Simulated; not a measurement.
# Na2V2F4O4, PBE: a self-consistent calculation at fixed positions

Program: an electronic-structure code (development build), plane waves with its own PAW datasets. The cell is a slab in vacuum. It was generated, and needn't be a real material.

## Input

Lengths are in Å, energies in eV and positions fractional. Keys for the starting density, mixing and convergence are left out.

```yaml
crystal:
  lattice:
    - [6.371677, 0.0, 0.0]
    - [0.078127, 3.580905, 0.0]
    - [0.0, 0.0, 17.502804]
  atoms:
    - { symbol: Na, position: [0.432581, 0.717703, 0.214562] }
    - { symbol: Na, position: [0.335613, 0.227858, 0.047946] }
    - { symbol: V, position: [0.935121, 0.221541, 0.215243], spin: 2.0 }
    - { symbol: V, position: [0.82699, 0.718773, 0.049684], spin: 2.0 }
    - { symbol: F, position: [0.520141, 0.742077, 0.092374] }
    - { symbol: F, position: [0.200446, 0.195358, 0.174986] }
    - { symbol: F, position: [0.101221, 0.753765, 0.041741] }
    - { symbol: F, position: [0.647845, 0.165892, 0.22658] }
    - { symbol: O, position: [0.845074, 0.208409, 0.071523] }
    - { symbol: O, position: [0.901461, 0.725191, 0.190642] }
    - { symbol: O, position: [0.400503, 0.710012, 0.346542] }
    - { symbol: O, position: [0.997932, 0.196896, 0.307533] }
kpoints:
  mp_grid: { grid: [3, 5, 1], shift: [0.5, 0.0, 0.0] }
magnetization:
  spin_polarized: true
scf:
  occupations: { method: fermi_dirac }
hamiltonian:
  pseudopotentials: { kind: paw }
  xc: pbe
basis:
  ecutwfc: 420
```

## Result

- Free energy: -14303.2207 eV per cell, -1191.9351 eV per atom (its zero depends on the PAW datasets)
- Energy extrapolated to zero smearing: -14303.1650 eV per cell
- Valence electrons: 96
- k-points at the start of the run: 8
- Spin: collinear
- Total spin moment of the cell: about 0.0 μB

Electrons near each atom are the smooth valence density's integral over a sphere (radii in Å: Na 1.40, V 1.40, F 0.96, O 0.95). The spheres may overlap, only waves up to 11 Å⁻¹ are summed, and the values aren't ionic charges. The spin moments are the program's own, from other spheres that don't overlap.

| Atom | Electrons | Spin moment, μB |
|---|---|---|
| Na 1 | 8.45 | 0.00 |
| Na 2 | 8.34 | 0.00 |
| V 3 | 14.13 | 0.01 |
| V 4 | 13.17 | 1.15 |
| F 5 | 6.71 | 0.01 |
| F 6 | 6.75 | 0.00 |
| F 7 | 6.78 | 0.03 |
| F 8 | 6.74 | -0.01 |
| O 9 | 5.73 | -0.11 |
| O 10 | 5.71 | 0.01 |
| O 11 | 5.10 | -1.59 |
| O 12 | 5.54 | -0.02 |

Long-wave Fourier components of the smooth valence density, as its integral over the cell times exp(-iG·r), in electrons:

| h k l | d, Å | Re | Im |
|---|---|---|---|
| 0 0 1 | 17.503 | 43.9 | -65.1 |
| 0 0 2 | 8.751 | -10.8 | -37.2 |
| 1 0 0 | 6.370 | 9.81 | 4.89 |
| 1 0 1 | 5.986 | 10.3 | -0.93 |
| 1 0 -1 | 5.986 | 3.07 | 11.1 |
| 0 0 3 | 5.834 | 0.37 | -6.41 |
| 1 0 2 | 5.150 | 4.99 | -6.32 |
| 1 0 -2 | 5.150 | -7.11 | 3.05 |
| 0 0 4 | 4.376 | 15.1 | -12.2 |
| 1 0 3 | 4.303 | -1.07 | 0.27 |
| 1 0 -3 | 4.303 | 2.91 | -5.93 |
| 1 0 4 | 3.607 | 8.58 | 5.30 |
| 1 0 -4 | 3.607 | 6.33 | 6.09 |
| 0 1 0 | 3.581 | 5.15 | 1.32 |

This state isn't known to be the ground state.
